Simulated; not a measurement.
# PaAs2, PBE: a self-consistent calculation at fixed positions

Program: an electronic-structure code (development build), plane waves with its own PAW datasets. The cell is a known structure type with other elements put in, at an estimated volume. It was generated, and needn't be a real material.

## Input

Lengths are in Å, energies in eV and positions fractional. Keys for the starting density, mixing and convergence are left out.

```yaml
crystal:
  lattice:
    - [0.0, 3.245505, 3.245505]
    - [3.245505, 0.0, 3.245505]
    - [3.245505, 3.245505, 0.0]
  atoms:
    - { symbol: Pa, position: [0.0, 0.0, 0.0] }
    - { symbol: As, position: [0.25, 0.25, 0.25] }
    - { symbol: As, position: [0.75, 0.75, 0.75] }
kpoints:
  mp_grid: { grid: [5, 5, 5], shift: [0.0, 0.0, 0.0] }
magnetization:
  spin_polarized: false
scf:
  occupations: { method: methfessel_paxton, width: 0.2167 }
  lower_state_search: "off"
hamiltonian:
  pseudopotentials: { kind: paw }
  xc: pbe
basis:
  ecutwfc: 420
```

## Result

- Free energy: -23361.5591 eV per cell, -7787.1864 eV per atom (its zero depends on the PAW datasets)
- Energy extrapolated to zero smearing: -23361.5548 eV per cell
- Valence electrons: 43
- k-points at the start of the run: 10
- Spin: not polarised

Electrons near each atom are the smooth valence density's integral over a sphere (radii in Å: Pa 1.40, As 1.40). The spheres may overlap, only waves up to 11 Å⁻¹ are summed, and the values aren't ionic charges.

| Atom | Electrons |
|---|---|
| Pa 1 | 9.91 |
| As 2 | 14.30 |
| As 3 | 14.30 |

Long-wave Fourier components of the smooth valence density, as its integral over the cell times exp(-iG·r), in electrons:

| h k l | d, Å | Re | Im |
|---|---|---|---|
| 0 0 1 | 3.748 | 6.55 | 0.00 |
| 0 1 0 | 3.748 | 6.55 | 0.00 |
| 1 0 0 | 3.748 | 6.55 | 0.00 |
| 1 1 1 | 3.748 | 6.55 | 0.00 |
| 0 1 1 | 3.245 | -15.9 | 0.00 |
| 1 0 1 | 3.245 | -15.9 | 0.00 |
| 1 1 0 | 3.245 | -15.9 | 0.00 |
| 0 1 -1 | 2.295 | 19.0 | 0.00 |
| 1 0 -1 | 2.295 | 19.0 | 0.00 |
| 1 1 2 | 2.295 | 19.0 | 0.00 |
| 1 2 1 | 2.295 | 19.0 | 0.00 |
| 1 -1 0 | 2.295 | 19.0 | 0.00 |
| 2 1 1 | 2.295 | 19.0 | 0.00 |
| 0 1 2 | 1.957 | 1.47 | 0.00 |

This state isn't known to be the ground state.
